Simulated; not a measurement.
# La4O12B3Sn, a composed functional: a self-consistent calculation at fixed positions

Program: an electronic-structure code (development build), plane waves with its own PAW datasets. The cell is a crystal's, with a point defect. It was generated, and needn't be a real material.

## Input

Lengths are in Å, energies in eV and positions fractional. Keys for the starting density, mixing and convergence are left out.

```yaml
crystal:
  lattice:
    - [8.428349, -0.272638, 0.221823]
    - [-0.272638, 8.184941, 0.018677]
    - [0.110911, 0.009338, 4.178526]
  atoms:
    - { symbol: La, position: [0.998517, 0.999427, 0.008852] }
    - { symbol: La, position: [0.995319, 0.495996, 0.021157] }
    - { symbol: La, position: [0.49004, 0.002084, 0.995606] }
    - { symbol: La, position: [0.492022, 0.494002, 0.997575] }
    - { symbol: O, position: [0.000829, 0.256215, 0.517844] }
    - { symbol: O, position: [0.002313, 0.74994, 0.486596] }
    - { symbol: O, position: [0.49945, 0.256153, 0.502659] }
    - { symbol: O, position: [0.496286, 0.745817, 0.494562] }
    - { symbol: O, position: [0.243892, 0.993731, 0.51048] }
    - { symbol: O, position: [0.255821, 0.502406, 0.493459] }
    - { symbol: O, position: [0.749758, 0.00179, 0.503806] }
    - { symbol: O, position: [0.740613, 0.500372, 0.503033] }
    - { symbol: O, position: [0.257762, 0.249325, 0.978002] }
    - { symbol: O, position: [0.246943, 0.749258, 0.980667] }
    - { symbol: O, position: [0.757214, 0.249247, 0.004932] }
    - { symbol: O, position: [0.739872, 0.759885, 0.993147] }
    - { symbol: B, position: [0.25671, 0.239124, 0.48815] }
    - { symbol: Sn, position: [0.248268, 0.74528, 0.503097] }
    - { symbol: B, position: [0.746283, 0.251942, 0.499158] }
    - { symbol: B, position: [0.750866, 0.748002, 0.495561] }
kpoints:
  mp_grid: { grid: [2, 3, 4], shift: [0.0, 0.5, 0.0] }
magnetization:
  spin_polarized: false
scf:
  occupations: { method: fermi_dirac }
  lower_state_search: "off"
hamiltonian:
  pseudopotentials: { kind: paw }
  xc: { exchange: { b88: 0.76, pbe: 0.24 }, correlation: lyp }
total_charge: -1
basis:
  ecutwfc: 420
```

## Result

- Free energy: -38379.4218 eV per cell, -1918.9711 eV per atom (its zero depends on the PAW datasets)
- Energy extrapolated to zero smearing: -38379.3573 eV per cell
- Valence electrons: 140
- k-points at the start of the run: 14
- Spin: not polarised

Electrons near each atom are the smooth valence density's integral over a sphere (radii in Å: La 1.40, O 0.95, B 1.15, Sn 1.40). The spheres may overlap, only waves up to 11 Å⁻¹ are summed, and the values aren't ionic charges.

| Atom | Electrons |
|---|---|
| La 1 | 7.97 |
| La 2 | 7.99 |
| La 3 | 7.98 |
| La 4 | 7.98 |
| O 5 | 5.50 |
| O 6 | 5.63 |
| O 7 | 5.52 |
| O 8 | 5.62 |
| O 9 | 5.66 |
| O 10 | 5.66 |
| O 11 | 5.50 |
| O 12 | 5.51 |
| O 13 | 5.52 |
| O 14 | 5.74 |
| O 15 | 5.51 |
| O 16 | 5.50 |
| B 17 | 2.07 |
| Sn 18 | 12.92 |
| B 19 | 2.05 |
| B 20 | 2.04 |

Long-wave Fourier components of the smooth valence density, as its integral over the cell times exp(-iG·r), in electrons:

| h k l | d, Å | Re | Im |
|---|---|---|---|
| 1 0 0 | 8.406 | -0.62 | -11.0 |
| 0 1 0 | 8.172 | -0.50 | 9.58 |
| 1 -1 0 | 6.062 | -9.05 | 0.06 |
| 1 1 0 | 5.676 | 10.6 | 0.57 |
| 2 0 0 | 4.203 | -12.0 | 1.27 |
| 0 0 1 | 4.174 | -12.2 | 0.93 |
| 0 2 0 | 4.086 | -12.2 | 0.99 |
| 2 -1 0 | 3.842 | -2.72 | 8.35 |
| 1 0 1 | 3.820 | 1.34 | 6.87 |
| 1 -2 0 | 3.774 | 0.98 | 7.55 |
| 0 1 1 | 3.728 | 1.84 | -7.51 |
| 0 1 -1 | 3.707 | 0.47 | -9.57 |
| 1 0 -1 | 3.662 | -1.25 | 8.82 |
| 2 1 0 | 3.641 | 1.28 | -8.68 |

This state isn't known to be the ground state.
